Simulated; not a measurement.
# Cu2Si2La, PBE with spin-orbit coupling: a self-consistent calculation at fixed positions

Program: an electronic-structure code (development build), plane waves with its own PAW datasets. The cell is a known structure type with other elements put in, at an estimated volume. It was generated, and needn't be a real material.

## Input

Lengths are in Å, energies in eV and positions fractional. Keys for the starting density, mixing and convergence are left out.

```yaml
crystal:
  lattice:
    - [0.0, 4.08533, 0.0]
    - [4.08533, 0.0, 0.0]
    - [2.042665, 2.042665, -5.060293]
  atoms:
    - { symbol: Cu, position: [0.75, 0.25, 0.5] }
    - { symbol: Cu, position: [0.25, 0.75, 0.5] }
    - { symbol: Si, position: [0.378, 0.378, 0.244] }
    - { symbol: Si, position: [0.622, 0.622, 0.756] }
    - { symbol: La, position: [0.0, 0.0, 0.0] }
kpoints:
  mp_grid: { grid: [5, 5, 4], shift: [0.5, 0.5, 0.5] }
magnetization:
  noncollinear: true
  spin_orbit: true
scf:
  occupations: { method: fermi_dirac, width: 0.0689 }
hamiltonian:
  pseudopotentials: { kind: paw_fr }
  xc: pbe
basis:
  ecutwfc: 420
```

## Result

- Free energy: -20781.0406 eV per cell, -4156.2081 eV per atom (its zero depends on the PAW datasets)
- Energy extrapolated to zero smearing: -20781.0284 eV per cell
- Valence electrons: 57
- k-points at the start of the run: 30
- Spin: spinor wavefunctions, with every site's spin moment under 0.01 μB

Electrons near each atom are the smooth valence density's integral over a sphere (radii in Å: Cu 1.40, Si 1.40, La 1.40). The spheres may overlap, only waves up to 11 Å⁻¹ are summed, and the values aren't ionic charges.

| Atom | Electrons |
|---|---|
| Cu 1 | 18.78 |
| Cu 2 | 18.78 |
| Si 3 | 3.57 |
| Si 4 | 3.57 |
| La 5 | 8.36 |

Long-wave Fourier components of the smooth valence density, as its integral over the cell times exp(-iG·r), in electrons:

| h k l | d, Å | Re | Im |
|---|---|---|---|
| 0 0 1 | 5.060 | -26.6 | 0.00 |
| 0 1 0 | 3.788 | 2.98 | 0.00 |
| 0 1 1 | 3.788 | 2.99 | 0.00 |
| 1 0 0 | 3.788 | 2.98 | 0.00 |
| 1 0 1 | 3.788 | 2.99 | 0.00 |
| 1 1 1 | 2.889 | -23.0 | 0.00 |
| 1 -1 0 | 2.889 | -23.0 | 0.00 |
| 0 1 2 | 2.601 | 3.88 | 0.00 |
| 0 1 -1 | 2.601 | 3.88 | 0.00 |
| 1 0 2 | 2.601 | 3.88 | 0.00 |
| 1 0 -1 | 2.601 | 3.88 | 0.00 |
| 0 0 2 | 2.530 | 28.2 | 0.00 |
| 1 1 0 | 2.509 | 29.3 | 0.00 |
| 1 1 2 | 2.509 | 29.3 | 0.00 |

This state isn't known to be the ground state.
